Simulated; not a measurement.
# TeFS5, r2SCAN: a self-consistent calculation at fixed positions

Program: an electronic-structure code (development build), plane waves with its own PAW datasets. The system is an isolated atom, molecule or cluster in a periodic box.

## Input

Lengths are in Å, energies in eV and positions fractional. Keys for the starting density, mixing and convergence are left out.

```yaml
crystal:
  lattice:
    - [13.261237, 0.0, 0.0]
    - [0.0, 12.646914, 0.0]
    - [0.0, 0.0, 12.49257]
  atoms:
    - { symbol: Te, position: [0.500115863, 0.502784948, 0.490452017], spin: 0.1429 }
    - { symbol: F, position: [0.502976806, 0.576831566, 0.37000678], spin: 0.1429 }
    - { symbol: S, position: [0.456879167, 0.370588243, 0.395735822], spin: 0.1429 }
    - { symbol: S, position: [0.49805742, 0.412140102, 0.62999322], spin: 0.1429 }
    - { symbol: S, position: [0.535536979, 0.629411757, 0.581947345], spin: 0.1429 }
    - { symbol: S, position: [0.35032166, 0.538689362, 0.51213488], spin: 0.1429 }
    - { symbol: S, position: [0.64967834, 0.46970284, 0.467819077], spin: 0.1429 }
kpoints:
  mp_grid: { grid: [1, 1, 1], shift: [0.0, 0.0, 0.0] }
magnetization:
  spin_polarized: true
scf:
  occupations: { method: fermi_dirac }
hamiltonian:
  pseudopotentials: { kind: paw }
  xc: r2scan
basis:
  ecutwfc: 500
```

## Result

- Free energy: -12319.7645 eV per cell, -1759.9664 eV per atom (its zero depends on the PAW datasets)
- Energy extrapolated to zero smearing: -12319.7028 eV per cell
- Valence electrons: 53
- k-points at the start of the run: 1
- Spin: collinear
- Total spin moment of the cell: about 1.0 μB

Electrons near each atom are the smooth valence density's integral over a sphere (radii in Å: Te 1.40, F 0.96, S 1.32). The spheres may overlap, only waves up to 11 Å⁻¹ are summed, and the values aren't ionic charges. The spin moments are the program's own, from other spheres that don't overlap.

| Atom | Electrons | Spin moment, μB |
|---|---|---|
| Te 1 | 16.51 | 0.00 |
| F 2 | 6.86 | 0.01 |
| S 3 | 5.33 | -0.33 |
| S 4 | 5.35 | 0.35 |
| S 5 | 5.50 | 0.29 |
| S 6 | 5.48 | 0.08 |
| S 7 | 5.50 | 0.14 |

Long-wave Fourier components of the smooth valence density, as its integral over the cell times exp(-iG·r), in electrons:

| h k l | d, Å | Re | Im |
|---|---|---|---|
| 1 0 0 | 13.261 | -45.9 | -0.19 |
| 0 1 0 | 12.647 | -45.4 | 0.82 |
| 0 0 1 | 12.493 | -44.7 | -3.26 |
| 1 1 0 | 9.152 | 39.0 | -0.77 |
| 1 -1 0 | 9.152 | 39.2 | 0.87 |
| 1 0 1 | 9.093 | 38.2 | 3.08 |
| 1 0 -1 | 9.093 | 38.4 | -2.82 |
| 0 1 1 | 8.888 | 38.5 | 1.99 |
| 0 1 -1 | 8.888 | 39.0 | -4.13 |
| 1 1 1 | 7.383 | -33.6 | -1.67 |
| 1 1 -1 | 7.383 | -32.8 | 3.60 |
| 1 -1 1 | 7.383 | -33.0 | -3.96 |
| 1 -1 -1 | 7.383 | -32.6 | 1.87 |
| 2 0 0 | 6.631 | 31.2 | 0.27 |

This state isn't known to be the ground state.
